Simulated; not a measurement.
# Rh3CeB, PBE: a self-consistent calculation at fixed positions

Program: an electronic-structure code (development build), plane waves with its own PAW datasets. The cell is a known structure type with other elements put in, at an estimated volume. It was generated, and needn't be a real material.

## Input

Lengths are in Å, energies in eV and positions fractional. Keys for the starting density, mixing and convergence are left out.

```yaml
crystal:
  lattice:
    - [4.22748382, 0.0, 0.0]
    - [0.0, 4.22748382, 0.0]
    - [0.0, 0.0, 4.22748382]
  atoms:
    - { symbol: Rh, position: [0.0, 0.5, 0.5], spin: 1.0 }
    - { symbol: Rh, position: [0.5, 0.0, 0.5], spin: 1.0 }
    - { symbol: Rh, position: [0.5, 0.5, 0.0], spin: 1.0 }
    - { symbol: Ce, position: [0.0, 0.0, 0.0], spin: 1.0 }
    - { symbol: B, position: [0.5, 0.5, 0.5] }
kpoints:
  mp_grid: { grid: [4, 4, 4], shift: [0.0, 0.0, 0.0] }
magnetization:
  spin_polarized: true
scf:
  occupations: { method: fermi_dirac }
hamiltonian:
  pseudopotentials: { kind: paw }
  xc: pbe
basis:
  ecutwfc: 420
```

## Result

- Free energy: -25944.0221 eV per cell, -5188.8044 eV per atom (its zero depends on the PAW datasets)
- Energy extrapolated to zero smearing: -25943.9380 eV per cell
- Valence electrons: 66
- k-points at the start of the run: 10
- Spin: collinear
- Total spin moment of the cell: about 0.1 μB

Electrons near each atom are the smooth valence density's integral over a sphere (radii in Å: Rh 1.40, Ce 1.40, B 1.15). The spheres may overlap, only waves up to 11 Å⁻¹ are summed, and the values aren't ionic charges. The spin moments are the program's own, from other spheres that don't overlap.

| Atom | Electrons | Spin moment, μB |
|---|---|---|
| Rh 1 | 16.47 | -0.01 |
| Rh 2 | 16.47 | -0.01 |
| Rh 3 | 16.47 | -0.01 |
| Ce 4 | 9.44 | 0.18 |
| B 5 | 3.32 | 0.00 |

Long-wave Fourier components of the smooth valence density, as its integral over the cell times exp(-iG·r), in electrons:

| h k l | d, Å | Re | Im |
|---|---|---|---|
| 0 0 1 | 4.228 | -8.17 | 0.00 |
| 0 1 0 | 4.228 | -8.17 | 0.00 |
| 1 0 0 | 4.228 | -8.17 | 0.00 |
| 0 1 1 | 2.989 | -4.87 | 0.00 |
| 0 1 -1 | 2.989 | -4.87 | 0.00 |
| 1 0 1 | 2.989 | -4.87 | 0.00 |
| 1 0 -1 | 2.989 | -4.87 | 0.00 |
| 1 1 0 | 2.989 | -4.87 | 0.00 |
| 1 -1 0 | 2.989 | -4.87 | 0.00 |
| 1 1 1 | 2.441 | 28.1 | 0.00 |
| 1 1 -1 | 2.441 | 28.1 | 0.00 |
| 1 -1 1 | 2.441 | 28.1 | 0.00 |
| 1 -1 -1 | 2.441 | 28.1 | 0.00 |
| 0 0 2 | 2.114 | 24.1 | 0.00 |

This state isn't known to be the ground state. An open f shell has many self-consistent states, and a run often ends in a higher one.
